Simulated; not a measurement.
# Ba4O4, r2SCAN: a self-consistent calculation at fixed positions

Program: an electronic-structure code (development build), plane waves with its own PAW datasets. The cell is strained, with displaced atoms. It was generated, and needn't be a real material.

## Input

Lengths are in Å, energies in eV and positions fractional. Keys for the starting density, mixing and convergence are left out.

```yaml
crystal:
  lattice:
    - [-2.603155, 2.604602, 5.201525]
    - [2.916189, -2.687742, 5.399611]
    - [2.80118, 2.68768, 0.057474]
  atoms:
    - { symbol: Ba, position: [0.983339, 0.002911, 0.987501] }
    - { symbol: Ba, position: [0.004848, 0.490585, 0.491988] }
    - { symbol: Ba, position: [0.50313, 0.99498, 0.497625] }
    - { symbol: Ba, position: [0.51609, 0.506888, 0.015446] }
    - { symbol: O, position: [0.248544, 0.246679, 0.007683] }
    - { symbol: O, position: [0.257343, 0.745392, 0.524743] }
    - { symbol: O, position: [0.758489, 0.252144, 0.483252] }
    - { symbol: O, position: [0.756363, 0.758251, 0.993173] }
kpoints:
  mp_grid: { grid: [3, 3, 5], shift: [0.0, 0.0, 0.5] }
magnetization:
  spin_polarized: false
scf:
  occupations: { method: fermi_dirac }
  lower_state_search: "off"
hamiltonian:
  pseudopotentials: { kind: paw }
  xc: r2scan
basis:
  ecutwfc: 500
```

## Result

- Free energy: -26143.2521 eV per cell, -3267.9065 eV per atom (its zero depends on the PAW datasets)
- Energy extrapolated to zero smearing: -26143.2521 eV per cell
- Valence electrons: 64
- k-points at the start of the run: 23
- Spin: not polarised

Electrons near each atom are the smooth valence density's integral over a sphere (radii in Å: Ba 1.40, O 0.95). The spheres may overlap, only waves up to 11 Å⁻¹ are summed, and the values aren't ionic charges.

| Atom | Electrons |
|---|---|
| Ba 1 | 7.48 |
| Ba 2 | 7.46 |
| Ba 3 | 7.46 |
| Ba 4 | 7.46 |
| O 5 | 5.64 |
| O 6 | 5.64 |
| O 7 | 5.68 |
| O 8 | 5.68 |

Long-wave Fourier components of the smooth valence density, as the integral over the cell of the density times exp(-iG·r), in electrons:

| h k l | d, Å | Re | Im |
|---|---|---|---|
| 0 1 0 | 6.348 | 0.20 | -0.03 |
| 1 0 0 | 6.046 | 0.34 | 1.39 |
| 1 1 0 | 5.293 | -0.07 | -0.79 |
| 0 0 1 | 3.877 | 0.06 | -0.19 |
| 1 -1 0 | 3.816 | 0.00 | 1.63 |
| 0 1 1 | 3.386 | -1.18 | 1.13 |
| 1 0 -1 | 3.288 | -0.62 | 0.33 |
| 1 2 0 | 3.268 | -1.36 | 1.25 |
| 1 0 1 | 3.241 | 1.05 | 1.31 |
| 0 1 -1 | 3.237 | 2.29 | -0.58 |
| 0 2 0 | 3.174 | -4.00 | 0.36 |
| 1 1 1 | 3.171 | -4.09 | 1.08 |
| 2 1 0 | 3.142 | -0.50 | 1.61 |
| 1 1 -1 | 3.086 | -4.16 | 0.19 |

This state isn't known to be the ground state.
